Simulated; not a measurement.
# Ga12Fe3, r2SCAN: a self-consistent calculation at fixed positions

Program: an electronic-structure code (development build), plane waves with its own PAW datasets. The cell is a crystal's, with a point defect. It was generated, and needn't be a real material.

## Input

Lengths are in Å, energies in eV and positions fractional. Keys for the starting density, mixing and convergence are left out.

```yaml
crystal:
  lattice:
    - [6.238975, 0.003896, 0.004558]
    - [0.003896, 6.220159, -0.008672]
    - [0.004791, -0.009116, 6.543441]
  atoms:
    - { symbol: Ga, position: [0.027708, 0.507099, 0.975171] }
    - { symbol: Ga, position: [0.975999, 0.524635, 0.507926] }
    - { symbol: Ga, position: [0.483344, 0.003586, 0.491059] }
    - { symbol: Ga, position: [0.481308, 0.004369, 0.999367] }
    - { symbol: Fe, position: [0.356512, 0.347073, 0.982462] }
    - { symbol: Fe, position: [0.14653, 0.858371, 0.51826] }
    - { symbol: Fe, position: [0.825745, 0.151698, 0.506483] }
    - { symbol: Ga, position: [0.153269, 0.158874, 0.25135] }
    - { symbol: Ga, position: [0.375513, 0.644613, 0.727986] }
    - { symbol: Ga, position: [0.852005, 0.841736, 0.255641] }
    - { symbol: Ga, position: [0.65209, 0.34784, 0.758626] }
    - { symbol: Ga, position: [0.624129, 0.340325, 0.238147] }
    - { symbol: Ga, position: [0.846789, 0.853533, 0.751848] }
    - { symbol: Ga, position: [0.340401, 0.64631, 0.248683] }
    - { symbol: Ga, position: [0.17141, 0.168437, 0.74298] }
kpoints:
  mp_grid: { grid: [3, 3, 3], shift: [0.5, 0.0, 0.0] }
magnetization:
  spin_polarized: false
scf:
  occupations: { method: cold, width: 0.1717 }
  lower_state_search: "off"
hamiltonian:
  pseudopotentials: { kind: paw }
  xc: r2scan
basis:
  ecutwfc: 500
```

## Result

- Free energy: -58939.5572 eV per cell, -3929.3038 eV per atom (its zero depends on the PAW datasets)
- Energy extrapolated to zero smearing: -58939.5535 eV per cell
- Valence electrons: 204
- k-points at the start of the run: 14
- Spin: not polarised

Electrons near each atom are the smooth valence density's integral over a sphere (radii in Å: Ga 1.40, Fe 1.40). The spheres may overlap, only waves up to 11 Å⁻¹ are summed, and the values aren't ionic charges.

| Atom | Electrons |
|---|---|
| Ga 1 | 12.03 |
| Ga 2 | 12.13 |
| Ga 3 | 12.24 |
| Ga 4 | 12.06 |
| Fe 5 | 16.44 |
| Fe 6 | 16.26 |
| Fe 7 | 16.09 |
| Ga 8 | 12.02 |
| Ga 9 | 12.08 |
| Ga 10 | 11.94 |
| Ga 11 | 12.16 |
| Ga 12 | 12.07 |
| Ga 13 | 12.01 |
| Ga 14 | 11.97 |
| Ga 15 | 12.22 |

Long-wave Fourier components of the smooth valence density, as its integral over the cell times exp(-iG·r), in electrons:

| h k l | d, Å | Re | Im |
|---|---|---|---|
| 0 0 1 | 6.543 | -15.8 | 5.69 |
| 1 0 0 | 6.239 | 2.55 | -14.3 |
| 0 1 0 | 6.220 | 7.72 | -12.7 |
| 1 0 1 | 4.519 | -23.9 | -12.1 |
| 0 1 -1 | 4.514 | -25.7 | -11.2 |
| 1 0 -1 | 4.512 | -23.3 | -14.7 |
| 0 1 1 | 4.502 | -23.7 | -16.5 |
| 1 1 0 | 4.408 | 6.32 | 18.3 |
| 1 -1 0 | 4.402 | -5.98 | -6.66 |
| 1 -1 1 | 3.658 | 20.2 | 2.22 |
| 1 1 -1 | 3.657 | -29.9 | 14.3 |
| 1 1 1 | 3.654 | -26.8 | 12.4 |
| 1 -1 -1 | 3.647 | 20.9 | 1.53 |
| 0 0 2 | 3.272 | -2.27 | -0.89 |

This state isn't known to be the ground state.
